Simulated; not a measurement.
# TaO2, r2SCAN with spin-orbit coupling: a self-consistent calculation at fixed positions

Program: an electronic-structure code (development build), plane waves with its own PAW datasets. The cell is a known structure type with other elements put in, at an estimated volume. It was generated, and needn't be a real material.

## Input

Lengths are in Å, energies in eV and positions fractional. Keys for the starting density, mixing and convergence are left out.

```yaml
crystal:
  lattice:
    - [-1.3575, 2.341101, 0.0]
    - [1.3575, 0.0, 9.27536]
    - [1.3575, 2.341101, 0.0]
  atoms:
    - { symbol: Ta, position: [0.92, 0.0, 0.92] }
    - { symbol: O, position: [0.3584, 0.1928, 0.1656] }
    - { symbol: O, position: [0.1656, 0.8072, 0.3584] }
kpoints:
  mp_grid: { grid: [8, 2, 8], shift: [0.5, 0.5, 0.5] }
magnetization:
  noncollinear: true
  spin_orbit: true
scf:
  occupations: { method: fermi_dirac }
hamiltonian:
  pseudopotentials: { kind: paw_fr }
  xc: r2scan
basis:
  ecutwfc: 500
```

## Result

- Free energy: -11053.4341 eV per cell, -3684.4780 eV per atom (its zero depends on the PAW datasets)
- Energy extrapolated to zero smearing: -11053.3703 eV per cell
- Valence electrons: 25
- k-points at the start of the run: 36
- Spin: spinor wavefunctions, with every site's spin moment under 0.01 μB

Electrons near each atom are the smooth valence density's integral over a sphere (radii in Å: Ta 1.40, O 0.95). The spheres may overlap, only waves up to 11 Å⁻¹ are summed, and the values aren't ionic charges.

| Atom | Electrons |
|---|---|
| Ta 1 | 11.40 |
| O 2 | 5.38 |
| O 3 | 5.38 |

Long-wave Fourier components of the smooth valence density, as its integral over the cell times exp(-iG·r), in electrons:

| h k l | d, Å | Re | Im |
|---|---|---|---|
| 0 1 0 | 9.275 | 15.9 | 0.00 |
| 0 2 0 | 4.638 | 1.42 | 0.00 |
| 0 3 0 | 3.092 | -0.98 | 0.00 |
| 1 0 1 | 2.341 | -4.52 | 4.89 |
| 1 0 0 | 2.330 | 3.51 | -3.55 |
| 1 -1 0 | 2.330 | 3.51 | -3.55 |
| 0 0 1 | 2.330 | 3.51 | -3.55 |
| 0 1 1 | 2.330 | 3.51 | -3.55 |
| 0 4 0 | 2.319 | 5.61 | 0.00 |
| 1 1 1 | 2.270 | -0.06 | 4.01 |
| 1 -1 1 | 2.270 | -0.06 | 4.01 |
| 1 1 0 | 2.196 | 3.69 | 3.55 |
| 1 -2 0 | 2.196 | 3.69 | 3.55 |
| 0 1 -1 | 2.196 | 3.69 | -3.55 |

A later search on this cell and these settings reached a state 40 meV per atom lower, so the state above isn't the ground state.
